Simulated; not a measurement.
# PdGa, r2SCAN: a self-consistent calculation at fixed positions

Program: an electronic-structure code (development build), plane waves with its own PAW datasets. The system is an isolated atom, molecule or cluster in a periodic box.

## Input

Lengths are in Å, energies in eV and positions fractional. Keys for the starting density, mixing and convergence are left out.

```yaml
crystal:
  lattice:
    - [12.925584, 0.0, 0.0]
    - [0.0, 11.096528, 0.0]
    - [0.0, 0.0, 11.580934]
  atoms:
    - { symbol: Pd, position: [0.215712, 0.148155, 0.005558] }
    - { symbol: Ga, position: [0.099552, 0.017797, 0.109959] }
kpoints:
  mp_grid: { grid: [1, 1, 1], shift: [0.0, 0.0, 0.0] }
magnetization:
  spin_polarized: false
scf:
  occupations: { method: fermi_dirac, width: 0.0893 }
  lower_state_search: "off"
hamiltonian:
  pseudopotentials: { kind: paw }
  xc: r2scan
basis:
  ecutwfc: 500
```

## Result

- Free energy: -10771.7619 eV per cell, -5385.8809 eV per atom (its zero depends on the PAW datasets)
- Energy extrapolated to zero smearing: -10771.7000 eV per cell
- Valence electrons: 31
- k-points at the start of the run: 1
- Spin: not polarised

Electrons near each atom are the smooth valence density's integral over a sphere (radii in Å: Pd 1.40, Ga 1.40). The spheres may overlap, only waves up to 11 Å⁻¹ are summed, and the values aren't ionic charges.

| Atom | Electrons |
|---|---|
| Pd 1 | 17.10 |
| Ga 2 | 11.66 |

Long-wave Fourier components of the smooth valence density, as its integral over the cell times exp(-iG·r), in electrons:

| h k l | d, Å | Re | Im |
|---|---|---|---|
| 1 0 0 | 12.926 | 14.0 | -24.6 |
| 0 0 1 | 11.581 | 27.1 | -8.61 |
| 0 1 0 | 11.097 | 22.8 | -15.4 |
| 1 0 1 | 8.625 | 6.14 | -28.6 |
| 1 0 -1 | 8.625 | 16.4 | -15.7 |
| 1 1 0 | 8.419 | -2.17 | -21.1 |
| 1 -1 0 | 8.419 | 26.1 | -13.0 |
| 0 1 1 | 8.012 | 18.0 | -22.6 |
| 0 1 -1 | 8.012 | 20.7 | -6.59 |
| 1 1 1 | 6.810 | -9.51 | -23.8 |
| 1 1 -1 | 6.810 | 1.36 | -13.5 |
| 1 -1 1 | 6.810 | 19.0 | -18.4 |
| 1 -1 -1 | 6.810 | 26.9 | -4.13 |
| 2 0 0 | 6.463 | -11.1 | -18.0 |

This state isn't known to be the ground state.
